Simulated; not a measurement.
# N2K6, r2SCAN: a self-consistent calculation at fixed positions

Program: an electronic-structure code (development build), plane waves with its own PAW datasets. The cell matches entry 1529114 of the Crystallography Open Database, at 1.047 times its volume per atom.

## Input

Lengths are in Å, energies in eV and positions fractional. Keys for the starting density, mixing and convergence are left out.

```yaml
crystal:
  lattice:
    - [7.91771484, 0.0, 0.0]
    - [-3.95885742, 6.85694616, 0.0]
    - [0.0, 0.0, 7.70855233]
  atoms:
    - { symbol: "N", position: [0.0, 0.0, 0.0] }
    - { symbol: "N", position: [0.0, 0.0, 0.5] }
    - { symbol: K, position: [0.26, 0.0, 0.25] }
    - { symbol: K, position: [0.26, 0.26, 0.75] }
    - { symbol: K, position: [0.0, 0.26, 0.25] }
    - { symbol: K, position: [0.74, 0.0, 0.75] }
    - { symbol: K, position: [0.74, 0.74, 0.25] }
    - { symbol: K, position: [0.0, 0.74, 0.75] }
kpoints:
  mp_grid: { grid: [3, 3, 3], shift: [0.0, 0.0, 0.0] }
magnetization:
  spin_polarized: false
scf:
  occupations: { method: gaussian, width: 0.0104 }
  lower_state_search: "off"
hamiltonian:
  pseudopotentials: { kind: paw }
  xc: r2scan
basis:
  ecutwfc: 500
```

## Result

- Free energy: -10020.5715 eV per cell, -1252.5714 eV per atom (its zero depends on the PAW datasets)
- Energy extrapolated to zero smearing: -10020.5715 eV per cell
- Valence electrons: 64
- k-points at the start of the run: 6
- Spin: not polarised

Electrons near each atom are the smooth valence density's integral over a sphere (radii in Å: N 1.02, K 1.40). The spheres may overlap, only waves up to 11 Å⁻¹ are summed, and the values aren't ionic charges.

| Atom | Electrons |
|---|---|
| N 1 | 4.43 |
| N 2 | 4.43 |
| K 3 | 7.84 |
| K 4 | 7.84 |
| K 5 | 7.84 |
| K 6 | 7.84 |
| K 7 | 7.84 |
| K 8 | 7.84 |

Long-wave Fourier components of the smooth valence density, as its integral over the cell times exp(-iG·r), in electrons:

| h k l | d, Å | Re | Im |
|---|---|---|---|
| 1 0 0 | 6.857 | 23.8 | 0.00 |
| 1 -1 0 | 6.857 | 23.8 | 0.00 |
| 0 1 0 | 6.857 | 23.8 | 0.00 |
| 1 1 0 | 3.959 | -5.32 | 0.00 |
| 1 -2 0 | 3.959 | -5.32 | 0.00 |
| 2 -1 0 | 3.959 | -5.32 | 0.00 |
| 0 0 2 | 3.854 | -27.6 | 0.00 |
| 2 -1 1 | 3.522 | 24.5 | 0.00 |
| 2 -1 -1 | 3.522 | -24.5 | 0.00 |
| 1 1 1 | 3.522 | -24.5 | 0.00 |
| 1 1 -1 | 3.522 | 24.5 | 0.00 |
| 1 -2 1 | 3.522 | -24.5 | 0.00 |
| 1 -2 -1 | 3.522 | 24.5 | 0.00 |
| 2 0 0 | 3.429 | -3.44 | 0.00 |

This state isn't known to be the ground state.
